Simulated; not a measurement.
# K4Ir2P4As, r2SCAN: a self-consistent calculation at fixed positions

Program: an electronic-structure code (development build), plane waves with its own PAW datasets. The cell is a crystal's, with a point defect. It was generated, and needn't be a real material.

## Input

Lengths are in Å, energies in eV and positions fractional. Keys for the starting density, mixing and convergence are left out.

```yaml
crystal:
  lattice:
    - [6.672656, 0.027317, 0.005529]
    - [3.307337, -7.063507, -0.036388]
    - [-0.004853, -0.032382, -5.808301]
  atoms:
    - { symbol: K, position: [0.802743, 0.399586, 0.72906] }
    - { symbol: K, position: [0.219638, 0.583604, 0.238086] }
    - { symbol: K, position: [0.433978, 0.174637, 0.746911] }
    - { symbol: K, position: [0.598534, 0.806646, 0.269942] }
    - { symbol: Ir, position: [0.991179, 0.000576, 0.001528] }
    - { symbol: Ir, position: [0.993756, 0.009077, 0.501488] }
    - { symbol: P, position: [0.256728, 0.8051, 0.751857] }
    - { symbol: P, position: [0.711739, 0.199765, 0.210559] }
    - { symbol: P, position: [0.045728, 0.211676, 0.253503] }
    - { symbol: P, position: [0.947952, 0.79949, 0.719279] }
    - { symbol: As, position: [0.636644, 0.466488, 0.28004] }
kpoints:
  mp_grid: { grid: [3, 3, 3], shift: [0.5, 0.5, 0.0] }
magnetization:
  spin_polarized: false
scf:
  occupations: { method: fermi_dirac }
  lower_state_search: "off"
hamiltonian:
  pseudopotentials: { kind: paw }
  xc: r2scan
basis:
  ecutwfc: 500
```

## Result

- Free energy: -37969.7681 eV per cell, -3451.7971 eV per atom (its zero depends on the PAW datasets)
- Energy extrapolated to zero smearing: -37969.7101 eV per cell
- Valence electrons: 105
- k-points at the start of the run: 14
- Spin: not polarised

Electrons near each atom are the smooth valence density's integral over a sphere (radii in Å: K 1.40, Ir 1.40, P 1.39, As 1.40). The spheres may overlap, only waves up to 11 Å⁻¹ are summed, and the values aren't ionic charges.

| Atom | Electrons |
|---|---|
| K 1 | 7.94 |
| K 2 | 7.96 |
| K 3 | 7.81 |
| K 4 | 7.92 |
| Ir 5 | 16.37 |
| Ir 6 | 16.45 |
| P 7 | 5.03 |
| P 8 | 5.51 |
| P 9 | 4.91 |
| P 10 | 5.18 |
| As 11 | 14.69 |

Long-wave Fourier components of the smooth valence density, as its integral over the cell times exp(-iG·r), in electrons:

| h k l | d, Å | Re | Im |
|---|---|---|---|
| 0 1 0 | 7.077 | 15.4 | -4.14 |
| 1 0 0 | 6.054 | 18.2 | 12.8 |
| 1 1 0 | 6.016 | 39.9 | -6.71 |
| 0 0 1 | 5.808 | -3.82 | -13.0 |
| 0 1 1 | 4.514 | 6.94 | 13.4 |
| 0 1 -1 | 4.465 | -2.47 | -13.2 |
| 1 0 -1 | 4.204 | -5.57 | -11.2 |
| 1 1 1 | 4.186 | -6.26 | -5.17 |
| 1 0 1 | 4.178 | 8.07 | 5.83 |
| 1 1 -1 | 4.172 | 5.22 | 12.6 |
| 1 -1 0 | 3.867 | 19.9 | -7.88 |
| 1 2 0 | 3.837 | 5.53 | 5.06 |
| 0 2 0 | 3.538 | 22.2 | 2.91 |
| 2 1 0 | 3.336 | 38.6 | 9.24 |

This state isn't known to be the ground state.
